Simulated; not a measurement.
# P2Pd2Sr, HSE06: a self-consistent calculation at fixed positions

Program: an electronic-structure code (development build), plane waves with its own PAW datasets. The cell matches entry 1538576 of the Crystallography Open Database, at 1.019 times its volume per atom.

## Input

Lengths are in Å, energies in eV and positions fractional. Keys for the starting density, mixing and convergence are left out.

```yaml
crystal:
  lattice:
    - [0.0, 4.26799, 0.0]
    - [4.26799, 0.0, 0.0]
    - [2.133995, 2.133995, -4.890426]
  atoms:
    - { symbol: P, position: [0.386, 0.386, 0.228] }
    - { symbol: P, position: [0.614, 0.614, 0.772] }
    - { symbol: Pd, position: [0.75, 0.25, 0.5] }
    - { symbol: Pd, position: [0.25, 0.75, 0.5] }
    - { symbol: Sr, position: [0.0, 0.0, 0.0] }
kpoints:
  mp_grid: { grid: [3, 3, 2], shift: [0, 0, 0] }
magnetization:
  spin_polarized: false
scf:
  occupations: { method: fermi_dirac, width: 0.0187 }
hamiltonian:
  pseudopotentials: { kind: paw }
  xc: hse06
basis:
  ecutwfc: 420
```

## Result

The hybrid ran on the mesh above. Its free energy and density were then corrected to a 5×5×4 mesh, by adding the change that a PBE run showed between the two meshes.

- Free energy: -19014.2430 eV per cell, -3802.8486 eV per atom (its zero depends on the PAW datasets)
- Valence electrons: 56
- k-points at the start of the run: 8
- Spin: not polarised

Electrons near each atom are the smooth valence density's integral over a sphere (radii in Å: P 1.39, Pd 1.40, Sr 1.40). The spheres may overlap, only waves up to 11 Å⁻¹ are summed, and the values aren't ionic charges.

| Atom | Electrons |
|---|---|
| P 1 | 4.75 |
| P 2 | 4.75 |
| Pd 3 | 17.47 |
| Pd 4 | 17.47 |
| Sr 5 | 8.10 |

Long-wave Fourier components of the smooth valence density, as its integral over the cell times exp(-iG·r), in electrons:

| h k l | d, Å | Re | Im |
|---|---|---|---|
| 0 0 1 | 4.890 | -22.3 | 0.00 |
| 0 1 0 | 3.912 | 1.94 | 0.00 |
| 0 1 1 | 3.912 | 1.93 | 0.00 |
| 1 0 0 | 3.912 | 1.94 | 0.00 |
| 1 0 1 | 3.912 | 1.93 | 0.00 |
| 1 1 1 | 3.018 | -15.4 | 0.00 |
| 1 -1 0 | 3.018 | -15.4 | 0.00 |
| 0 1 2 | 2.591 | 5.02 | 0.00 |
| 0 1 -1 | 2.591 | 5.02 | 0.00 |
| 1 0 2 | 2.591 | 5.02 | 0.00 |
| 1 0 -1 | 2.591 | 5.02 | 0.00 |
| 1 1 0 | 2.568 | 24.4 | 0.00 |
| 1 1 2 | 2.568 | 24.4 | 0.00 |
| 1 -1 1 | 2.568 | 24.4 | 0.00 |

This state isn't known to be the ground state.
